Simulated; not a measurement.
# Tb3Mn3SiGa2, PBE: a self-consistent calculation at fixed positions

Program: an electronic-structure code (development build), plane waves with its own PAW datasets. The cell is strained, with displaced atoms. It was generated, and needn't be a real material.

## Input

Lengths are in Å, energies in eV and positions fractional. Keys for the starting density, mixing and convergence are left out.

```yaml
crystal:
  lattice:
    - [7.000061, 0.008413, 0.009007]
    - [-3.492745, 6.006153, -0.038268]
    - [0.005508, -0.023839, 4.477141]
  atoms:
    - { symbol: Tb, position: [0.562423, 0.998193, 0.504065] }
    - { symbol: Tb, position: [0.441344, 0.445594, 0.495599] }
    - { symbol: Tb, position: [0.002817, 0.569347, 0.498594] }
    - { symbol: Mn, position: [0.251618, 0.999951, 0.001224] }
    - { symbol: Mn, position: [0.744448, 0.759638, 0.996411] }
    - { symbol: Mn, position: [0.996454, 0.24214, 0.993416] }
    - { symbol: Si, position: [0.009499, 0.000882, 0.474533] }
    - { symbol: Ga, position: [0.345742, 0.668602, 0.974161] }
    - { symbol: Ga, position: [0.665055, 0.331136, 0.00013] }
kpoints:
  mp_grid: { grid: [3, 3, 4], shift: [0.5, 0.0, 0.0] }
magnetization:
  spin_polarized: false
scf:
  occupations: { method: fermi_dirac }
  lower_state_search: "off"
hamiltonian:
  pseudopotentials: { kind: paw }
  xc: pbe
basis:
  ecutwfc: 420
```

## Result

- Free energy: -49713.3681 eV per cell, -5523.7076 eV per atom (its zero depends on the PAW datasets)
- Energy extrapolated to zero smearing: -49712.0394 eV per cell
- Valence electrons: 132
- k-points at the start of the run: 19
- Spin: not polarised

Electrons near each atom are the smooth valence density's integral over a sphere (radii in Å: Tb 1.40, Mn 1.40, Si 1.40, Ga 1.40). The spheres may overlap, only waves up to 11 Å⁻¹ are summed, and the values aren't ionic charges.

| Atom | Electrons |
|---|---|
| Tb 1 | 16.88 |
| Tb 2 | 16.88 |
| Tb 3 | 16.87 |
| Mn 4 | 14.18 |
| Mn 5 | 14.21 |
| Mn 6 | 14.16 |
| Si 7 | 3.06 |
| Ga 8 | 12.19 |
| Ga 9 | 12.13 |

Long-wave Fourier components of the smooth valence density, as its integral over the cell times exp(-iG·r), in electrons:

| h k l | d, Å | Re | Im |
|---|---|---|---|
| 1 0 0 | 6.056 | -10.8 | 0.61 |
| 1 -1 0 | 6.043 | -8.09 | 1.74 |
| 0 1 0 | 6.010 | -7.37 | 1.59 |
| 0 0 1 | 4.477 | 12.8 | 1.93 |
| 1 -1 1 | 3.611 | 9.32 | -0.08 |
| 0 1 -1 | 3.609 | 13.9 | -1.07 |
| 1 0 -1 | 3.606 | 9.20 | 1.58 |
| 1 0 1 | 3.594 | 10.6 | -0.05 |
| 1 -1 -1 | 3.584 | 13.8 | 2.50 |
| 0 1 1 | 3.572 | 11.2 | -1.73 |
| 2 -1 0 | 3.500 | -6.50 | 2.01 |
| 1 1 0 | 3.481 | -3.32 | -4.22 |
| 1 -2 0 | 3.474 | -4.12 | -3.50 |
| 2 0 0 | 3.028 | 11.6 | -0.47 |

This state isn't known to be the ground state.
